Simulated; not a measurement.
# Mg7F16, PBE: a self-consistent calculation at fixed positions

Program: an electronic-structure code (development build), plane waves with its own PAW datasets. The cell is a crystal's, with a point defect. It was generated, and needn't be a real material.

## Input

Lengths are in Å, energies in eV and positions fractional. Keys for the starting density, mixing and convergence are left out.

```yaml
crystal:
  lattice:
    - [4.60673907, 4.60673907, 0.0]
    - [-4.60673907, 4.60673907, 0.0]
    - [0.0, 0.0, 6.08089557]
  atoms:
    - { symbol: Mg, position: [0.0, 0.0, 0.5] }
    - { symbol: Mg, position: [0.5, 0.5, 0.0] }
    - { symbol: Mg, position: [0.5, 0.5, 0.5] }
    - { symbol: Mg, position: [0.5, 0.0, 0.25] }
    - { symbol: Mg, position: [0.5, 0.0, 0.75] }
    - { symbol: Mg, position: [0.0, 0.5, 0.25] }
    - { symbol: Mg, position: [0.0, 0.5, 0.75] }
    - { symbol: F, position: [0.304, 0.0, 0.0], spin: 0.1667 }
    - { symbol: F, position: [0.304, 0.0, 0.5] }
    - { symbol: F, position: [0.804, 0.5, 0.0] }
    - { symbol: F, position: [0.804, 0.5, 0.5] }
    - { symbol: F, position: [0.696, 0.0, 0.0], spin: 0.1667 }
    - { symbol: F, position: [0.696, 0.0, 0.5] }
    - { symbol: F, position: [0.196, 0.5, 0.0] }
    - { symbol: F, position: [0.196, 0.5, 0.5] }
    - { symbol: F, position: [0.5, 0.696, 0.25] }
    - { symbol: F, position: [0.5, 0.696, 0.75] }
    - { symbol: F, position: [0.0, 0.196, 0.25], spin: 0.1667 }
    - { symbol: F, position: [0.0, 0.196, 0.75], spin: 0.1667 }
    - { symbol: F, position: [0.5, 0.304, 0.25] }
    - { symbol: F, position: [0.5, 0.304, 0.75] }
    - { symbol: F, position: [0.0, 0.804, 0.25], spin: 0.1667 }
    - { symbol: F, position: [0.0, 0.804, 0.75], spin: 0.1667 }
kpoints:
  mp_grid: { grid: [3, 3, 3], shift: [0.0, 0.0, 0.5] }
magnetization:
  spin_polarized: true
scf:
  occupations: { method: fermi_dirac }
hamiltonian:
  pseudopotentials: { kind: paw }
  xc: pbe
basis:
  ecutwfc: 420
total_charge: -1
```

## Result

- Free energy: -26425.6327 eV per cell, -1148.9406 eV per atom (its zero depends on the PAW datasets)
- Energy extrapolated to zero smearing: -26425.5039 eV per cell
- Valence electrons: 183
- k-points at the start of the run: 8
- Spin: collinear
- Total spin moment of the cell: about 0.9 μB

Electrons near each atom are the smooth valence density's integral over a sphere (radii in Å: Mg 1.40, F 0.96). The spheres may overlap, only waves up to 11 Å⁻¹ are summed, and the values aren't ionic charges. The spin moments are the program's own, from other spheres that don't overlap.

| Atom | Electrons | Spin moment, μB |
|---|---|---|
| Mg 1 | 9.94 | 0.00 |
| Mg 2 | 9.96 | 0.00 |
| Mg 3 | 9.96 | 0.00 |
| Mg 4 | 9.97 | 0.00 |
| Mg 5 | 9.97 | 0.00 |
| Mg 6 | 9.97 | 0.00 |
| Mg 7 | 9.97 | 0.00 |
| F 8 | 6.67 | 0.16 |
| F 9 | 6.79 | 0.00 |
| F 10 | 6.79 | 0.00 |
| F 11 | 6.79 | 0.01 |
| F 12 | 6.67 | 0.16 |
| F 13 | 6.79 | 0.00 |
| F 14 | 6.79 | 0.00 |
| F 15 | 6.79 | 0.01 |
| F 16 | 6.79 | 0.00 |
| F 17 | 6.79 | 0.00 |
| F 18 | 6.69 | 0.11 |
| F 19 | 6.69 | 0.11 |
| F 20 | 6.79 | 0.00 |
| F 21 | 6.79 | 0.00 |
| F 22 | 6.69 | 0.11 |
| F 23 | 6.69 | 0.11 |

Long-wave Fourier components of the smooth valence density, as its integral over the cell times exp(-iG·r), in electrons:

| h k l | d, Å | Re | Im |
|---|---|---|---|
| 0 1 0 | 6.515 | -8.74 | 0.00 |
| 1 0 0 | 6.515 | -8.67 | 0.00 |
| 0 0 1 | 6.081 | -8.64 | 0.00 |
| 1 1 0 | 4.607 | -8.16 | 0.00 |
| 1 -1 0 | 4.607 | -8.16 | 0.00 |
| 0 1 1 | 4.445 | -8.08 | 0.00 |
| 0 1 -1 | 4.445 | -8.08 | 0.00 |
| 1 0 1 | 4.445 | -8.07 | 0.00 |
| 1 0 -1 | 4.445 | -8.07 | 0.00 |
| 1 1 1 | 3.672 | -7.61 | 0.00 |
| 1 1 -1 | 3.672 | -7.61 | 0.00 |
| 1 -1 1 | 3.672 | -7.61 | 0.00 |
| 1 -1 -1 | 3.672 | -7.61 | 0.00 |
| 0 2 0 | 3.257 | 61.2 | 0.00 |

This state isn't known to be the ground state.
